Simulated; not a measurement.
# InAg2Y, r2SCAN: a self-consistent calculation at fixed positions

Program: an electronic-structure code (development build), plane waves with its own PAW datasets. The cell is a known structure type with other elements put in, at an estimated volume, with no exact symmetry. It was generated, and needn't be a real material.

## Input

Lengths are in Å, energies in eV and positions fractional. Keys for the starting density, mixing and convergence are left out.

```yaml
crystal:
  lattice:
    - [0.00148442, 3.59106412, 3.58759372]
    - [3.58445736, 0.00395269, 3.58512443]
    - [3.577944, 3.58208148, 0.01046604]
  atoms:
    - { symbol: In, position: [0.006376, 0.021089, 0.971326] }
    - { symbol: Ag, position: [0.225044, 0.263825, 0.246675] }
    - { symbol: Ag, position: [0.74121, 0.780446, 0.745173] }
    - { symbol: "Y", position: [0.506481, 0.485626, 0.518878] }
kpoints:
  mp_grid: { grid: [4, 4, 4], shift: [0.5, 0.0, 0.5] }
magnetization:
  spin_polarized: false
scf:
  occupations: { method: methfessel_paxton, width: 0.0156 }
  lower_state_search: "off"
hamiltonian:
  pseudopotentials: { kind: paw }
  xc: r2scan
basis:
  ecutwfc: 500
```

## Result

- Free energy: -24680.8515 eV per cell, -6170.2129 eV per atom (its zero depends on the PAW datasets)
- Energy extrapolated to zero smearing: -24680.8516 eV per cell
- Valence electrons: 62
- k-points at the start of the run: 32
- Spin: not polarised

Electrons near each atom are the smooth valence density's integral over a sphere (radii in Å: In 1.40, Ag 1.40, Y 1.40). The spheres may overlap, only waves up to 11 Å⁻¹ are summed, and the values aren't ionic charges.

| Atom | Electrons |
|---|---|
| In 1 | 11.40 |
| Ag 2 | 18.08 |
| Ag 3 | 18.07 |
| Y 4 | 8.76 |

Long-wave Fourier components of the smooth valence density, as the integral over the cell of the density times exp(-iG·r), in electrons:

| h k l | d, Å | Re | Im |
|---|---|---|---|
| 1 1 1 | 4.142 | -0.44 | 0.58 |
| 1 0 0 | 4.140 | 4.06 | 0.07 |
| 0 1 0 | 4.136 | 4.04 | -2.13 |
| 0 0 1 | 4.126 | 2.29 | 2.55 |
| 1 0 1 | 3.585 | -13.3 | -3.52 |
| 1 1 0 | 3.581 | -13.4 | -0.24 |
| 0 1 1 | 3.580 | -13.2 | 3.45 |
| 2 1 1 | 2.538 | 32.1 | 1.48 |
| 1 -1 0 | 2.535 | 31.7 | 5.39 |
| 1 2 1 | 2.535 | 31.9 | -3.88 |
| 1 1 2 | 2.531 | 32.1 | 0.81 |
| 1 0 -1 | 2.529 | 32.1 | 0.69 |
| 0 1 -1 | 2.529 | 31.7 | -4.69 |
| 2 0 1 | 2.164 | 0.25 | 0.77 |

This state isn't known to be the ground state.
